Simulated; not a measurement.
# Se2Li2K2, BLYP: a self-consistent calculation at fixed positions

Program: an electronic-structure code (development build), plane waves with its own PAW datasets. The cell is a known structure type with other elements put in, then strained and with its atoms displaced. It was generated, and needn't be a real material.

## Input

Lengths are in Å, energies in eV and positions fractional. Keys for the starting density, mixing and convergence are left out.

```yaml
crystal:
  lattice:
    - [4.590643, -0.003493, 0.004243]
    - [-0.003493, 4.598491, 0.002069]
    - [0.006766, 0.003299, 7.330177]
  atoms:
    - { symbol: Se, position: [0.246319, 0.251486, 0.20575] }
    - { symbol: Se, position: [0.74727, 0.748529, 0.799789] }
    - { symbol: Li, position: [0.740435, 0.242028, 0.999648] }
    - { symbol: Li, position: [0.246839, 0.754223, 5.8e-05] }
    - { symbol: K, position: [0.250734, 0.254838, 0.668394] }
    - { symbol: K, position: [0.758197, 0.752084, 0.328348] }
kpoints:
  mp_grid: { grid: [4, 4, 3], shift: [0.0, 0.5, 0.0] }
magnetization:
  spin_polarized: false
scf:
  occupations: { method: fermi_dirac }
  lower_state_search: "off"
hamiltonian:
  pseudopotentials: { kind: paw }
  xc: blyp
basis:
  ecutwfc: 420
```

## Result

- Free energy: -14465.1334 eV per cell, -2410.8556 eV per atom (its zero depends on the PAW datasets)
- Energy extrapolated to zero smearing: -14465.1334 eV per cell
- Valence electrons: 56
- k-points at the start of the run: 24
- Spin: not polarised

Electrons near each atom are the smooth valence density's integral over a sphere (radii in Å: Se 1.40, Li 1.40, K 1.40). The spheres may overlap, only waves up to 11 Å⁻¹ are summed, and the values aren't ionic charges.

| Atom | Electrons |
|---|---|
| Se 1 | 15.05 |
| Se 2 | 15.05 |
| Li 3 | 2.61 |
| Li 4 | 2.61 |
| K 5 | 7.84 |
| K 6 | 7.84 |

Long-wave Fourier components of the smooth valence density, as the integral over the cell of the density times exp(-iG·r), in electrons:

| h k l | d, Å | Re | Im |
|---|---|---|---|
| 0 0 1 | 7.330 | 6.47 | -0.23 |
| 0 1 0 | 4.598 | -0.19 | 0.00 |
| 1 0 0 | 4.591 | 0.30 | -0.01 |
| 0 1 1 | 3.897 | -13.5 | 0.30 |
| 1 0 1 | 3.894 | -13.8 | -0.26 |
| 0 1 -1 | 3.894 | 13.8 | 0.77 |
| 1 0 -1 | 3.887 | 13.4 | 1.33 |
| 0 0 2 | 3.665 | -22.8 | 0.59 |
| 1 -1 0 | 3.251 | 30.1 | 0.29 |
| 1 1 0 | 3.246 | -30.1 | 0.27 |
| 1 -1 1 | 2.973 | -2.22 | -0.11 |
| 1 -1 -1 | 2.971 | -2.17 | 0.20 |
| 1 1 1 | 2.970 | 2.44 | -0.02 |
| 1 1 -1 | 2.966 | 1.92 | -0.34 |

This state isn't known to be the ground state.
